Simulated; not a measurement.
# Y2C2O2, PBE: a self-consistent calculation at fixed positions

Program: an electronic-structure code (development build), plane waves with its own PAW datasets. The cell is a known structure type with other elements put in, then strained and with its atoms displaced. It was generated, and needn't be a real material.

## Input

Lengths are in Å, energies in eV and positions fractional. Keys for the starting density, mixing and convergence are left out.

```yaml
crystal:
  lattice:
    - [3.698741, -0.001361, -0.010188]
    - [-1.850549, 3.155726, 0.004619]
    - [-1.866658, 1.051452, 6.1093]
  atoms:
    - { symbol: "Y", position: [0.232421, 0.746852, 0.733815] }
    - { symbol: "Y", position: [0.724972, 0.208331, 0.267545] }
    - { symbol: C, position: [0.358291, 0.630556, 0.13662] }
    - { symbol: C, position: [0.608347, 0.407147, 0.862869] }
    - { symbol: O, position: [0.144433, 0.862403, 0.349833] }
    - { symbol: O, position: [0.894923, 0.111099, 0.63895] }
kpoints:
  mp_grid: { grid: [6, 6, 3], shift: [0.0, 0.0, 0.5] }
magnetization:
  spin_polarized: false
scf:
  occupations: { method: fermi_dirac }
  lower_state_search: "off"
hamiltonian:
  pseudopotentials: { kind: paw }
  xc: pbe
basis:
  ecutwfc: 420
```

## Result

- Free energy: -9330.2753 eV per cell, -1555.0459 eV per atom (its zero depends on the PAW datasets)
- Energy extrapolated to zero smearing: -9330.2684 eV per cell
- Valence electrons: 42
- k-points at the start of the run: 56
- Spin: not polarised

Electrons near each atom are the smooth valence density's integral over a sphere (radii in Å: Y 1.40, C 1.06, O 0.95). The spheres may overlap, only waves up to 11 Å⁻¹ are summed, and the values aren't ionic charges.

| Atom | Electrons |
|---|---|
| Y 1 | 9.49 |
| Y 2 | 9.60 |
| C 3 | 3.50 |
| C 4 | 3.50 |
| O 5 | 5.75 |
| O 6 | 5.74 |

Long-wave Fourier components of the smooth valence density, as its integral over the cell times exp(-iG·r), in electrons:

| h k l | d, Å | Re | Im |
|---|---|---|---|
| 0 0 1 | 6.104 | -4.18 | -0.23 |
| 1 -1 -1 | 3.147 | 3.86 | -2.51 |
| 1 0 0 | 3.140 | 2.84 | -1.19 |
| 0 1 0 | 3.109 | 4.22 | 1.15 |
| 0 0 2 | 3.052 | -13.6 | -0.06 |
| 1 0 -1 | 3.017 | -9.15 | -1.61 |
| 1 -1 0 | 3.010 | -10.2 | 0.17 |
| 0 1 1 | 2.983 | -9.48 | -1.33 |
| 1 -1 -2 | 2.624 | -2.51 | 1.37 |
| 1 0 1 | 2.611 | -3.05 | 1.48 |
| 0 1 -1 | 2.598 | -3.23 | 1.34 |
| 1 0 -2 | 2.411 | -1.78 | 1.77 |
| 1 -1 1 | 2.401 | -1.57 | 1.60 |
| 0 1 2 | 2.390 | -3.08 | -1.19 |

This state isn't known to be the ground state.
